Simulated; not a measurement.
# Zn3Br6, r2SCAN: a self-consistent calculation at fixed positions

Program: an electronic-structure code (development build), plane waves with its own PAW datasets. The cell is a slab in vacuum. It was generated, and needn't be a real material.

## Input

Lengths are in Å, energies in eV and positions fractional. Keys for the starting density, mixing and convergence are left out.

```yaml
crystal:
  lattice:
    - [4.068563, 0.0, 0.0]
    - [-1.906925, -3.392607, 0.0]
    - [0.0, 0.0, 35.31174801]
  atoms:
    - { symbol: Zn, position: [0.366833, 0.74319, 0.39087296] }
    - { symbol: Zn, position: [0.813025, 0.465121, 0.57353199] }
    - { symbol: Zn, position: [0.190288, 0.120979, 0.75006231] }
    - { symbol: Br, position: [0.031148, 0.019997, 0.34154181] }
    - { symbol: Br, position: [0.417365, 0.776452, 0.52590908] }
    - { symbol: Br, position: [0.807543, 0.431491, 0.70264643] }
    - { symbol: Br, position: [0.299258, 0.69203, 0.24993769] }
    - { symbol: Br, position: [0.656853, 0.45126, 0.43640129] }
    - { symbol: Br, position: [0.093544, 0.045909, 0.61803208] }
kpoints:
  mp_grid: { grid: [5, 5, 1], shift: [0.0, 0.0, 0.0] }
magnetization:
  spin_polarized: false
scf:
  occupations: { method: fermi_dirac }
hamiltonian:
  pseudopotentials: { kind: paw }
  xc: r2scan
basis:
  ecutwfc: 500
```

## Result

- Free energy: -26737.4321 eV per cell, -2970.8258 eV per atom (its zero depends on the PAW datasets)
- Energy extrapolated to zero smearing: -26737.3191 eV per cell
- Valence electrons: 78
- k-points at the start of the run: 13
- Spin: not polarised

Electrons near each atom are the smooth valence density's integral over a sphere (radii in Å: Zn 1.40, Br 1.40). The spheres may overlap, only waves up to 11 Å⁻¹ are summed, and the values aren't ionic charges.

| Atom | Electrons |
|---|---|
| Zn 1 | 10.70 |
| Zn 2 | 10.74 |
| Zn 3 | 10.70 |
| Br 4 | 5.96 |
| Br 5 | 6.00 |
| Br 6 | 5.98 |
| Br 7 | 5.71 |
| Br 8 | 6.04 |
| Br 9 | 6.06 |

Long-wave Fourier components of the smooth valence density, as its integral over the cell times exp(-iG·r), in electrons:

| h k l | d, Å | Re | Im |
|---|---|---|---|
| 0 0 1 | 35.312 | -44.2 | 6.64 |
| 0 0 2 | 17.656 | -5.80 | 0.42 |
| 0 0 3 | 11.771 | 10.7 | -6.79 |
| 0 0 4 | 8.828 | 0.91 | -3.88 |
| 0 0 5 | 7.062 | 13.7 | 18.2 |
| 0 0 6 | 5.885 | -27.8 | -15.2 |
| 0 0 7 | 5.045 | 10.1 | 1.65 |
| 0 0 8 | 4.414 | 9.97 | 2.83 |
| 0 0 9 | 3.924 | -3.09 | 0.44 |
| 1 0 0 | 3.547 | 2.41 | -8.32 |
| 0 0 10 | 3.531 | -6.50 | 1.62 |
| 1 0 1 | 3.529 | -1.99 | 7.99 |
| 1 0 -1 | 3.529 | 5.96 | -12.7 |
| 1 0 2 | 3.477 | 2.99 | 3.49 |

This state isn't known to be the ground state.
